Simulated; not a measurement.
# Fe5Tm, r2SCAN: a self-consistent calculation at fixed positions

Program: an electronic-structure code (development build), plane waves with its own PAW datasets. The cell is a known structure type with other elements put in, then strained and with its atoms displaced. It was generated, and needn't be a real material.

## Input

Lengths are in Å, energies in eV and positions fractional. Keys for the starting density, mixing and convergence are left out.

```yaml
crystal:
  lattice:
    - [4.87475, 0.101014, 0.039118]
    - [-2.349895, 4.20571, -0.031628]
    - [0.032126, -0.011445, 4.083307]
  atoms:
    - { symbol: Fe, position: [0.534856, 0.000807, 0.481567] }
    - { symbol: Fe, position: [0.536184, 0.536937, 0.489413] }
    - { symbol: Fe, position: [0.035382, 0.484819, 0.464654] }
    - { symbol: Tm, position: [0.917802, 0.984198, 0.99253] }
    - { symbol: Fe, position: [0.330322, 0.623826, 0.032745] }
    - { symbol: Fe, position: [0.667795, 0.363017, 0.974937] }
kpoints:
  mp_grid: { grid: [4, 4, 5], shift: [0.5, 0.0, 0.5] }
magnetization:
  spin_polarized: false
scf:
  occupations: { method: fermi_dirac }
  lower_state_search: standard
hamiltonian:
  pseudopotentials: { kind: paw }
  xc: r2scan
basis:
  ecutwfc: 500
```

## Result

- Free energy: -35345.5397 eV per cell, -5890.9233 eV per atom (its zero depends on the PAW datasets)
- Energy extrapolated to zero smearing: -35345.2364 eV per cell
- Valence electrons: 103
- k-points at the start of the run: 40
- Spin: not polarised

Electrons near each atom are the smooth valence density's integral over a sphere (radii in Å: Fe 1.40, Tm 1.40). The spheres may overlap, only waves up to 11 Å⁻¹ are summed, and the values aren't ionic charges.

| Atom | Electrons |
|---|---|
| Fe 1 | 15.97 |
| Fe 2 | 16.23 |
| Fe 3 | 16.04 |
| Tm 4 | 21.11 |
| Fe 5 | 16.18 |
| Fe 6 | 15.97 |

Long-wave Fourier components of the smooth valence density, as its integral over the cell times exp(-iG·r), in electrons:

| h k l | d, Å | Re | Im |
|---|---|---|---|
| 1 0 0 | 4.305 | -10.0 | 12.2 |
| 0 1 0 | 4.253 | -12.8 | 2.84 |
| 1 -1 0 | 4.154 | -3.54 | 14.8 |
| 0 0 1 | 4.083 | 5.08 | -5.11 |
| 1 0 1 | 2.979 | 9.84 | 5.68 |
| 0 1 -1 | 2.954 | 8.17 | -3.81 |
| 1 0 -1 | 2.946 | 17.9 | 4.72 |
| 0 1 1 | 2.937 | 13.8 | 2.48 |
| 1 -1 1 | 2.936 | 22.3 | 4.12 |
| 1 -1 -1 | 2.888 | 12.8 | -3.04 |
| 1 1 0 | 2.496 | 20.1 | 8.04 |
| 2 -1 0 | 2.436 | 18.4 | 13.5 |
| 1 -2 0 | 2.408 | 20.4 | -1.34 |
| 2 0 0 | 2.152 | 21.2 | -1.11 |

This state isn't known to be the ground state.
